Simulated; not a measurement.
# PdNiO2, a composed functional: a self-consistent calculation at fixed positions

Program: an electronic-structure code (development build), plane waves with its own PAW datasets. The cell is a known structure type with other elements put in, then strained and with its atoms displaced. It was generated, and needn't be a real material.

## Input

Lengths are in Å, energies in eV and positions fractional. Keys for the starting density, mixing and convergence are left out.

```yaml
crystal:
  lattice:
    - [1.415686, 2.518472, -0.01411]
    - [-1.407966, 2.514015, 0.03261]
    - [-0.100447, -1.655119, 6.003735]
  atoms:
    - { symbol: Pd, position: [0.999981, 0.991017, 0.98942], spin: 1.0 }
    - { symbol: Ni, position: [0.509416, 0.498001, 0.500147], spin: 2.0 }
    - { symbol: O, position: [0.107823, 0.122665, 0.332296] }
    - { symbol: O, position: [0.878161, 0.896781, 0.665625] }
kpoints:
  mp_grid: { grid: [7, 7, 3], shift: [0, 0, 0] }
magnetization:
  spin_polarized: true
scf:
  occupations: { method: fermi_dirac }
hamiltonian:
  pseudopotentials: { kind: paw }
  xc:
    exchange: pbe
    correlation: pbe
    exx: { coeff: 0.161, omega: 0.153 }
basis:
  ecutwfc: 420
```

## Result

- Free energy: -13945.1942 eV per cell, -3486.2986 eV per atom (its zero depends on the PAW datasets)
- Energy extrapolated to zero smearing: -13945.1752 eV per cell
- Valence electrons: 48
- k-points at the start of the run: 74
- Spin: collinear
- Total spin moment of the cell: about 1.2 μB

Electrons near each atom are the smooth valence density's integral over a sphere (radii in Å: Pd 1.40, Ni 1.38, O 0.95). The spheres may overlap, only waves up to 11 Å⁻¹ are summed, and the values aren't ionic charges. The spin moments are the program's own, from other spheres that don't overlap.

| Atom | Electrons | Spin moment, μB |
|---|---|---|
| Pd 1 | 17.38 | 0.07 |
| Ni 2 | 18.56 | 1.05 |
| O 3 | 5.70 | 0.01 |
| O 4 | 5.76 | 0.01 |

Long-wave Fourier components of the smooth valence density, as its integral over the cell times exp(-iG·r), in electrons:

| h k l | d, Å | Re | Im |
|---|---|---|---|
| 0 0 1 | 6.007 | -6.18 | 1.02 |
| 0 0 2 | 3.004 | 20.6 | 1.47 |
| 1 1 -1 | 2.490 | 3.58 | 0.32 |
| 0 1 0 | 2.446 | 3.18 | 0.04 |
| 1 0 0 | 2.434 | 3.11 | 0.96 |
| 1 1 0 | 2.428 | 22.5 | -0.04 |
| 1 0 -1 | 2.393 | 22.6 | -1.25 |
| 0 1 -1 | 2.352 | 22.2 | -0.03 |
| 1 1 -2 | 2.190 | 13.3 | -0.96 |
| 0 1 1 | 2.188 | 13.2 | 1.51 |
| 1 0 1 | 2.140 | 12.9 | -0.43 |
| 1 1 1 | 2.071 | -8.77 | 1.54 |
| 1 0 -2 | 2.059 | -8.87 | -0.60 |
| 0 0 3 | 2.002 | 3.00 | 1.66 |

This state isn't known to be the ground state.
